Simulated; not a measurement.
# Dy2Rh2, PBE: a self-consistent calculation at fixed positions

Program: an electronic-structure code (development build), plane waves with its own PAW datasets. The cell matches entry 1524818 of the Crystallography Open Database, at 0.982 times its volume per atom.

## Input

Lengths are in Å, energies in eV and positions fractional. Keys for the starting density, mixing and convergence are left out.

```yaml
crystal:
  lattice:
    - [3.38186727, 0.0, 0.0]
    - [0.0, 6.76373453, 0.0]
    - [0.0, 0.0, 3.38186727]
  atoms:
    - { symbol: Dy, position: [0.0, 0.0, 0.0] }
    - { symbol: Dy, position: [0.0, 0.5, 0.0] }
    - { symbol: Rh, position: [0.5, 0.25, 0.5] }
    - { symbol: Rh, position: [0.5, 0.75, 0.5] }
kpoints:
  mp_grid: { grid: [5, 3, 5], shift: [0.0, 0.0, 0.0] }
magnetization:
  spin_polarized: true
scf:
  occupations: { method: gaussian, width: 0.0904 }
hamiltonian:
  pseudopotentials: { kind: paw }
  xc: pbe
basis:
  ecutwfc: 420
```

## Result

- Free energy: -34019.4128 eV per cell, -8504.8532 eV per atom (its zero depends on the PAW datasets)
- Energy extrapolated to zero smearing: -34019.3869 eV per cell
- Valence electrons: 74
- k-points at the start of the run: 38 (the crystal's symmetry wasn't imposed)
- Spin: collinear
- Total spin moment of the cell: about 9.7 μB

Electrons near each atom are the smooth valence density's integral over a sphere (radii in Å: Dy 1.40, Rh 1.40). The spheres may overlap, only waves up to 11 Å⁻¹ are summed, and the values aren't ionic charges. The spin moments are the program's own, from other spheres that don't overlap.

| Atom | Electrons | Spin moment, μB |
|---|---|---|
| Dy 1 | 17.98 | 4.78 |
| Dy 2 | 17.98 | 4.78 |
| Rh 3 | 16.25 | 0.06 |
| Rh 4 | 16.25 | 0.06 |

Long-wave Fourier components of the smooth valence density, as its integral over the cell times exp(-iG·r), in electrons:

| h k l | d, Å | Re | Im |
|---|---|---|---|
| 0 0 1 | 3.382 | 3.68 | 0.00 |
| 1 0 0 | 3.382 | 3.68 | 0.00 |
| 0 2 0 | 3.382 | 3.67 | 0.00 |
| 1 0 1 | 2.391 | 37.8 | 0.00 |
| 1 0 -1 | 2.391 | 37.8 | 0.00 |
| 0 2 1 | 2.391 | 37.8 | 0.00 |
| 0 2 -1 | 2.391 | 37.8 | 0.00 |
| 1 2 0 | 2.391 | 37.8 | 0.00 |
| 1 -2 0 | 2.391 | 37.8 | 0.00 |
| 1 2 1 | 1.952 | 3.94 | 0.00 |
| 1 2 -1 | 1.952 | 3.94 | 0.00 |
| 1 -2 1 | 1.952 | 3.94 | 0.00 |
| 1 -2 -1 | 1.952 | 3.94 | 0.00 |
| 0 0 2 | 1.691 | 23.3 | 0.00 |

This state isn't known to be the ground state. An open f shell has many self-consistent states, and a run often ends in a higher one.
